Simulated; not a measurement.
# CdIn2Te4Sb, PBE: a self-consistent calculation at fixed positions

Program: an electronic-structure code (development build), plane waves with its own PAW datasets. The cell is a crystal's, with a point defect. It was generated, and needn't be a real material.

## Input

Lengths are in Å, energies in eV and positions fractional. Keys for the starting density, mixing and convergence are left out.

```yaml
crystal:
  lattice:
    - [0.010895, 6.551503, 0.004005]
    - [6.546521, 0.010895, -0.004822]
    - [3.283526, 3.277197, -6.544631]
  atoms:
    - { symbol: Cd, position: [0.981238, 0.980592, 0.028687] }
    - { symbol: In, position: [0.512583, 0.53043, 0.984506] }
    - { symbol: In, position: [0.735006, 0.264014, 0.478065] }
    - { symbol: Te, position: [0.343299, 0.360741, 0.765343] }
    - { symbol: Te, position: [0.604126, 0.053836, 0.302032] }
    - { symbol: Te, position: [0.877913, 0.878746, 0.72213] }
    - { symbol: Te, position: [0.119819, 0.618152, 0.247058] }
    - { symbol: Sb, position: [0.113435, 0.025053, 0.295878] }
kpoints:
  mp_grid: { grid: [3, 3, 3], shift: [0.5, 0.5, 0.0] }
magnetization:
  spin_polarized: false
scf:
  occupations: { method: fermi_dirac }
  lower_state_search: "off"
hamiltonian:
  pseudopotentials: { kind: paw }
  xc: pbe
basis:
  ecutwfc: 420
```

## Result

- Free energy: -53854.0219 eV per cell, -6731.7527 eV per atom (its zero depends on the PAW datasets)
- Energy extrapolated to zero smearing: -53853.9687 eV per cell
- Valence electrons: 125
- k-points at the start of the run: 14
- Spin: not polarised

Electrons near each atom are the smooth valence density's integral over a sphere (radii in Å: Cd 1.40, In 1.40, Te 1.40, Sb 1.40). The spheres may overlap, only waves up to 11 Å⁻¹ are summed, and the values aren't ionic charges.

| Atom | Electrons |
|---|---|
| Cd 1 | 18.83 |
| In 2 | 11.44 |
| In 3 | 11.49 |
| Te 4 | 14.08 |
| Te 5 | 14.11 |
| Te 6 | 14.16 |
| Te 7 | 14.19 |
| Sb 8 | 13.11 |

Long-wave Fourier components of the smooth valence density, as its integral over the cell times exp(-iG·r), in electrons:

| h k l | d, Å | Re | Im |
|---|---|---|---|
| 0 0 1 | 6.544 | 8.80 | -15.7 |
| 1 0 0 | 5.861 | 16.6 | 2.56 |
| 0 1 1 | 5.858 | -0.03 | -2.79 |
| 1 0 1 | 5.856 | 0.38 | -21.9 |
| 0 1 0 | 5.851 | 22.3 | -5.07 |
| 1 1 1 | 4.639 | 5.67 | -6.60 |
| 1 -1 0 | 4.623 | 27.1 | -1.40 |
| 1 1 2 | 3.785 | 36.3 | -33.8 |
| 1 1 0 | 3.784 | 29.5 | 35.8 |
| 1 -1 -1 | 3.779 | 35.9 | -31.1 |
| 1 -1 1 | 3.773 | 28.9 | 36.9 |
| 1 0 -1 | 3.633 | 10.1 | 0.16 |
| 0 1 2 | 3.633 | 5.86 | -6.06 |
| 1 0 2 | 3.629 | -2.62 | 7.82 |

This state isn't known to be the ground state.
